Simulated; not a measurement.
# K2PdF4, r2SCAN +U with spin-orbit coupling: a self-consistent calculation at fixed positions

Program: an electronic-structure code (development build), plane waves with its own PAW datasets. The cell is a known structure type with other elements put in, at an estimated volume. It was generated, and needn't be a real material.

## Input

Lengths are in Å, energies in eV and positions fractional. Keys for the starting density, mixing and convergence are left out.

```yaml
crystal:
  lattice:
    - [0.0, 4.044717, 0.0]
    - [4.044717, 0.0, 0.0]
    - [2.022359, 2.022359, -6.595722]
  atoms:
    - { symbol: K, position: [0.35377, 0.35377, 0.29246] }
    - { symbol: K, position: [0.64623, 0.64623, 0.70754] }
    - { symbol: Pd, position: [0.0, 0.0, 0.0], spin: 1, spin_axis: [0.28131, 0.28131, -0.91746] }
    - { symbol: F, position: [0.5, 0.0, 0.0] }
    - { symbol: F, position: [0.0, 0.5, 0.0] }
    - { symbol: F, position: [0.15331, 0.15331, 0.69338] }
    - { symbol: F, position: [0.84669, 0.84669, 0.30662] }
kpoints:
  mp_grid: { grid: [5, 5, 3], shift: [0.5, 0.5, 0.0] }
magnetization:
  noncollinear: true
  spin_orbit: true
scf:
  occupations: { method: gaussian, width: 0.0193 }
hamiltonian:
  pseudopotentials: { kind: paw_fr }
  xc: r2scan
  hubbard:
    projectors: all-electron-ortho-atomic
    sites: [{ species: Pd, l: d, u_eff: 1.1 }]
basis:
  ecutwfc: 500
```

## Result

- Free energy: -13304.8805 eV per cell, -1900.6972 eV per atom (its zero depends on the PAW datasets)
- Energy extrapolated to zero smearing: -13304.8802 eV per cell
- Valence electrons: 64
- k-points at the start of the run: 24
- Spin: spinor wavefunctions
- Total spin moment of the cell: about (0.5, 0.5, -1.8) μB

Electrons near each atom are the smooth valence density's integral over a sphere (radii in Å: K 1.40, Pd 1.40, F 0.96). The spheres may overlap, only waves up to 11 Å⁻¹ are summed, and the values aren't ionic charges. The spin moments are the program's own, under a smooth weight round each atom that overlaps its neighbours', so an atom can show some of a neighbour's spin and they needn't add up to the total.

| Atom | Electrons | Spin moment (x, y, z), μB |
|---|---|---|
| K 1 | 7.84 | 0.00, 0.00, 0.00 |
| K 2 | 7.84 | 0.00, 0.00, 0.00 |
| Pd 3 | 17.61 | 0.39, 0.39, -1.28 |
| F 4 | 6.81 | 0.07, 0.07, -0.23 |
| F 5 | 6.81 | 0.07, 0.07, -0.23 |
| F 6 | 6.75 | 0.04, 0.04, -0.13 |
| F 7 | 6.75 | 0.04, 0.04, -0.13 |

Eigenvalues of the Hubbard occupation matrices (spin and orbital together):

- Pd 3 4d: 0.25 0.25 0.96 0.98 0.99 0.99 0.99 0.99 0.99 0.99

Long-wave Fourier components of the smooth valence density, as its integral over the cell times exp(-iG·r), in electrons:

| h k l | d, Å | Re | Im |
|---|---|---|---|
| 0 0 1 | 6.596 | 20.9 | 0.00 |
| 0 1 1 | 3.867 | 13.1 | 0.00 |
| 1 0 1 | 3.867 | 13.1 | 0.00 |
| 0 1 0 | 3.867 | 13.1 | 0.00 |
| 1 0 0 | 3.867 | 13.1 | 0.00 |
| 0 0 2 | 3.298 | 5.58 | 0.00 |
| 0 1 2 | 2.977 | 10.0 | 0.00 |
| 1 0 2 | 2.977 | 10.0 | 0.00 |
| 0 1 -1 | 2.977 | 10.0 | 0.00 |
| 1 0 -1 | 2.977 | 10.0 | 0.00 |
| 1 -1 0 | 2.860 | 20.9 | 0.00 |
| 1 1 1 | 2.860 | 20.9 | 0.00 |
| 1 1 2 | 2.624 | -5.82 | 0.00 |
| 1 -1 1 | 2.624 | -5.82 | 0.00 |

This state isn't known to be the ground state.
